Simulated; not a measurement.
# Ba6Ti2O2, r2SCAN +U: a self-consistent calculation at fixed positions

Program: an electronic-structure code (development build), plane waves with its own PAW datasets. The cell is a known structure type with other elements put in, at an estimated volume. It was generated, and needn't be a real material.

## Input

Lengths are in Å, energies in eV and positions fractional. Keys for the starting density, mixing and convergence are left out.

```yaml
crystal:
  lattice:
    - [10.59018215, 0.0, 0.0]
    - [0.0, 5.29509108, 0.0]
    - [0.0, 0.0, 5.29509108]
  atoms:
    - { symbol: Ba, position: [0.25, 0.0, 0.0] }
    - { symbol: Ba, position: [0.75, 0.0, 0.0] }
    - { symbol: Ba, position: [0.0, 0.5, 0.0] }
    - { symbol: Ba, position: [0.5, 0.5, 0.0] }
    - { symbol: Ba, position: [0.0, 0.0, 0.5] }
    - { symbol: Ba, position: [0.5, 0.0, 0.5] }
    - { symbol: Ti, position: [0.25, 0.5, 0.5] }
    - { symbol: Ti, position: [0.75, 0.5, 0.5] }
    - { symbol: O, position: [0.0, 0.0, 0.0] }
    - { symbol: O, position: [0.5, 0.0, 0.0] }
kpoints:
  mp_grid: { grid: [2, 4, 4], shift: [0.0, 0.5, 0.5] }
magnetization:
  spin_polarized: true
scf:
  occupations: { method: fermi_dirac }
hamiltonian:
  pseudopotentials: { kind: paw }
  xc: r2scan
  hubbard:
    projectors: all-electron-ortho-atomic
    sites: [{ species: Ti, l: d, u: 2.14, j: 0.9 }]
basis:
  ecutwfc: 500
```

## Result

- Free energy: -41934.3018 eV per cell, -4193.4302 eV per atom (its zero depends on the PAW datasets)
- Energy extrapolated to zero smearing: -41934.2201 eV per cell
- Valence electrons: 96
- k-points at the start of the run: 16 (the crystal's symmetry wasn't imposed)
- Spin: collinear
- Total spin moment of the cell: about 0.0 μB

Electrons near each atom are the smooth valence density's integral over a sphere (radii in Å: Ba 1.40, Ti 1.40, O 0.95). The spheres may overlap, only waves up to 11 Å⁻¹ are summed, and the values aren't ionic charges. The spin moments are the program's own, from other spheres that don't overlap.

| Atom | Electrons | Spin moment, μB |
|---|---|---|
| Ba 1 | 7.44 | -0.02 |
| Ba 2 | 7.44 | 0.02 |
| Ba 3 | 7.44 | 0.00 |
| Ba 4 | 7.44 | 0.00 |
| Ba 5 | 7.44 | 0.00 |
| Ba 6 | 7.44 | 0.00 |
| Ti 7 | 10.62 | -2.46 |
| Ti 8 | 10.62 | 2.46 |
| O 9 | 5.69 | 0.00 |
| O 10 | 5.69 | 0.00 |

Long-wave Fourier components of the smooth valence density, as its integral over the cell times exp(-iG·r), in electrons:

| h k l | d, Å | Re | Im |
|---|---|---|---|
| 0 0 1 | 5.295 | 4.62 | 0.00 |
| 0 1 0 | 5.295 | 4.62 | 0.00 |
| 2 0 0 | 5.295 | 4.60 | 0.00 |
| 0 1 1 | 3.744 | 17.7 | 0.00 |
| 0 1 -1 | 3.744 | 17.7 | 0.00 |
| 2 0 1 | 3.744 | 17.7 | 0.00 |
| 2 0 -1 | 3.744 | 17.7 | 0.00 |
| 2 1 0 | 3.744 | 17.7 | 0.00 |
| 2 -1 0 | 3.744 | 17.7 | 0.00 |
| 2 1 1 | 3.057 | -26.4 | 0.00 |
| 2 1 -1 | 3.057 | -26.4 | 0.00 |
| 2 -1 1 | 3.057 | -26.4 | 0.00 |
| 2 -1 -1 | 3.057 | -26.4 | 0.00 |
| 0 0 2 | 2.647 | 37.5 | 0.00 |

This state isn't known to be the ground state.
